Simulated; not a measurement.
# Eu2N2, PBE +U: a self-consistent calculation at fixed positions

Program: an electronic-structure code (development build), plane waves with its own PAW datasets. The cell matches entry 9008631 of the Crystallography Open Database, at 0.983 times its volume per atom.

## Input

Lengths are in Å, energies in eV and positions fractional. Keys for the starting density, mixing and convergence are left out.

```yaml
crystal:
  lattice:
    - [0.0, 2.49227037, 2.49227037]
    - [4.98454074, 0.0, 4.98454074]
    - [2.49227037, 2.49227037, 0.0]
  atoms:
    - { symbol: Eu, position: [0.0, 0.0, 0.0], spin: 7.0 }
    - { symbol: Eu, position: [0.0, 0.5, 0.0], spin: 7.0 }
    - { symbol: "N", position: [0.5, 0.25, 0.5] }
    - { symbol: "N", position: [0.5, 0.75, 0.5] }
kpoints:
  mp_grid: { grid: [6, 3, 6], shift: [0.0, 0.5, 0.0] }
magnetization:
  spin_polarized: true
scf:
  occupations: { method: fermi_dirac }
hamiltonian:
  pseudopotentials: { kind: paw }
  xc: pbe
  hubbard:
    projectors: all-electron-ortho-atomic
    sites: [{ species: Eu, l: f, u_eff: 7.24 }]
basis:
  ecutwfc: 420
```

## Result

- Free energy: -18302.7102 eV per cell, -4575.6776 eV per atom (its zero depends on the PAW datasets)
- Energy extrapolated to zero smearing: -18302.7079 eV per cell
- Valence electrons: 44
- k-points at the start of the run: 56 (the crystal's symmetry wasn't imposed)
- Spin: collinear
- Total spin moment of the cell: about 12.0 μB

Electrons near each atom are the smooth valence density's integral over a sphere (radii in Å: Eu 1.40, N 1.02). The spheres may overlap, only waves up to 11 Å⁻¹ are summed, and the values aren't ionic charges. The spin moments are the program's own, from other spheres that don't overlap.

| Atom | Electrons | Spin moment, μB |
|---|---|---|
| Eu 1 | 14.78 | 5.94 |
| Eu 2 | 14.78 | 5.94 |
| N 3 | 4.81 | -0.15 |
| N 4 | 4.81 | -0.15 |

Long-wave Fourier components of the smooth valence density, as its integral over the cell times exp(-iG·r), in electrons:

| h k l | d, Å | Re | Im |
|---|---|---|---|
| 0 0 1 | 2.878 | 11.6 | 0.00 |
| 0 2 0 | 2.878 | 11.6 | 0.00 |
| 1 0 0 | 2.878 | 11.6 | 0.00 |
| 1 2 1 | 2.878 | 11.6 | 0.00 |
| 0 2 1 | 2.492 | 21.6 | 0.00 |
| 1 0 1 | 2.492 | 21.6 | 0.00 |
| 1 2 0 | 2.492 | 21.6 | 0.00 |
| 0 2 -1 | 1.762 | 12.2 | 0.00 |
| 1 0 -1 | 1.762 | 12.2 | 0.00 |
| 1 2 2 | 1.762 | 12.2 | 0.00 |
| 1 4 1 | 1.762 | 12.2 | 0.00 |
| 1 -2 0 | 1.762 | 12.2 | 0.00 |
| 2 2 1 | 1.762 | 12.2 | 0.00 |
| 1 1 2 | 1.685 | 0.02 | 0.00 |

This state isn't known to be the ground state.
